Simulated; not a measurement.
# SrLi2Sb2, a composed functional: a self-consistent calculation at fixed positions

Program: an electronic-structure code (development build), plane waves with its own PAW datasets. The cell is a known structure type with other elements put in, at an estimated volume. It was generated, and needn't be a real material.

## Input

Lengths are in Å, energies in eV and positions fractional. Keys for the starting density, mixing and convergence are left out.

```yaml
crystal:
  lattice:
    - [2.193481, 3.799218, 0.0]
    - [-2.193481, 3.799218, 0.0]
    - [0.0, 0.0, 7.287072]
  atoms:
    - { symbol: Sr, position: [0.0, 0.0, 0.0] }
    - { symbol: Li, position: [0.3333, 0.3334, 0.6308] }
    - { symbol: Li, position: [0.6667, 0.6666, 0.3692] }
    - { symbol: Sb, position: [0.3333, 0.3334, 0.2508] }
    - { symbol: Sb, position: [0.6667, 0.6666, 0.7492] }
kpoints:
  mp_grid: { grid: [3, 3, 2], shift: [0, 0, 0] }
magnetization:
  spin_polarized: false
scf:
  occupations: { method: cold, width: 0.1093 }
hamiltonian:
  pseudopotentials: { kind: paw }
  xc: { exchange: pbe, correlation: pbe, exx: { coeff: 0.337 } }
basis:
  ecutwfc: 420
```

## Result

The hybrid ran on the mesh above. Its free energy and density were then corrected to a 5×5×3 mesh, by adding the change that a PBE run showed between the two meshes.

- Free energy: -16937.3939 eV per cell, -3387.4788 eV per atom (its zero depends on the PAW datasets)
- Valence electrons: 46
- k-points at the start of the run: 8
- Spin: not polarised

Electrons near each atom are the smooth valence density's integral over a sphere (radii in Å: Sr 1.40, Li 1.40, Sb 1.40). The spheres may overlap, only waves up to 11 Å⁻¹ are summed, and the values aren't ionic charges.

| Atom | Electrons |
|---|---|
| Sr 1 | 8.15 |
| Li 2 | 2.85 |
| Li 3 | 2.85 |
| Sb 4 | 13.20 |
| Sb 5 | 13.20 |

Long-wave Fourier components of the smooth valence density, as its integral over the cell times exp(-iG·r), in electrons:

| h k l | d, Å | Re | Im |
|---|---|---|---|
| 0 0 1 | 7.287 | 4.67 | 0.00 |
| 0 1 0 | 3.799 | -6.83 | 0.00 |
| 1 0 0 | 3.799 | -6.81 | 0.00 |
| 1 1 0 | 3.799 | -6.81 | 0.00 |
| 0 0 2 | 3.643 | -15.0 | 0.00 |
| 0 1 1 | 3.369 | -7.79 | 0.00 |
| 0 1 -1 | 3.369 | 21.0 | 0.00 |
| 1 0 1 | 3.369 | -7.78 | 0.00 |
| 1 0 -1 | 3.369 | 20.9 | 0.00 |
| 1 1 1 | 3.369 | 20.9 | 0.00 |
| 1 1 -1 | 3.369 | -7.78 | 0.00 |
| 0 1 2 | 2.630 | 9.02 | 0.00 |
| 0 1 -2 | 2.630 | 14.7 | 0.00 |
| 1 1 2 | 2.630 | 14.7 | 0.00 |

This state isn't known to be the ground state.
